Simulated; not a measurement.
# Lu6Si2Fe, HSE06: a self-consistent calculation at fixed positions

Program: an electronic-structure code (development build), plane waves with its own PAW datasets. The cell is a known structure type with other elements put in, then strained and with its atoms displaced. It was generated, and needn't be a real material.

## Input

Lengths are in Å, energies in eV and positions fractional. Keys for the starting density, mixing and convergence are left out.

```yaml
crystal:
  lattice:
    - [7.465436, 0.001221, 0.009499]
    - [-3.73166, 6.456583, 0.019222]
    - [0.004893, 0.014258, 3.846624]
  atoms:
    - { symbol: Lu, position: [0.615829, 0.98298, 0.490384] }
    - { symbol: Lu, position: [0.388995, 0.382573, 0.469401] }
    - { symbol: Lu, position: [0.002205, 0.615349, 0.527336] }
    - { symbol: Si, position: [0.325745, 0.673004, 0.990428] }
    - { symbol: Si, position: [0.681683, 0.333804, 0.97916] }
    - { symbol: Lu, position: [0.253982, 0.012869, 0.007066] }
    - { symbol: Lu, position: [0.759609, 0.769067, 0.004182] }
    - { symbol: Lu, position: [0.998065, 0.235398, 0.994093] }
    - { symbol: Fe, position: [0.002634, 0.984962, 0.50311] }
kpoints:
  mp_grid: { grid: [2, 2, 3], shift: [0, 0, 0] }
magnetization:
  spin_polarized: false
scf:
  occupations: { method: fermi_dirac }
hamiltonian:
  pseudopotentials: { kind: paw }
  xc: hse06
basis:
  ecutwfc: 420
```

## Result

The hybrid ran on the mesh above. Its free energy and density were then corrected to a 3×3×5 mesh, by adding the change that a PBE run showed between the two meshes.

- Free energy: -94145.2607 eV per cell, -10460.5845 eV per atom (its zero depends on the PAW datasets)
- Valence electrons: 174
- k-points at the start of the run: 8
- Spin: not polarised

Electrons near each atom are the smooth valence density's integral over a sphere (radii in Å: Lu 1.40, Si 1.40, Fe 1.40). The spheres may overlap, only waves up to 11 Å⁻¹ are summed, and the values aren't ionic charges.

| Atom | Electrons |
|---|---|
| Lu 1 | 22.96 |
| Lu 2 | 22.90 |
| Lu 3 | 22.96 |
| Si 4 | 3.44 |
| Si 5 | 3.42 |
| Lu 6 | 23.17 |
| Lu 7 | 23.19 |
| Lu 8 | 23.13 |
| Fe 9 | 16.25 |

Long-wave Fourier components of the smooth valence density, as its integral over the cell times exp(-iG·r), in electrons:

| h k l | d, Å | Re | Im |
|---|---|---|---|
| 1 0 0 | 6.464 | 24.0 | 0.27 |
| 1 -1 0 | 6.462 | 27.1 | 0.75 |
| 0 1 0 | 6.457 | 28.0 | 1.80 |
| 0 0 1 | 3.846 | -8.54 | -1.55 |
| 2 -1 0 | 3.733 | -31.1 | -7.19 |
| 1 1 0 | 3.730 | -29.5 | 9.18 |
| 1 -2 0 | 3.729 | -18.9 | 10.8 |
| 0 1 1 | 3.315 | 13.7 | -6.03 |
| 1 0 1 | 3.314 | 12.6 | 7.42 |
| 1 -1 -1 | 3.308 | 13.2 | 6.88 |
| 1 -1 1 | 3.303 | 16.0 | -4.07 |
| 1 0 -1 | 3.297 | 16.4 | -7.29 |
| 0 1 -1 | 3.294 | 19.9 | -2.90 |
| 2 0 0 | 3.232 | 15.5 | 2.55 |

This state isn't known to be the ground state.
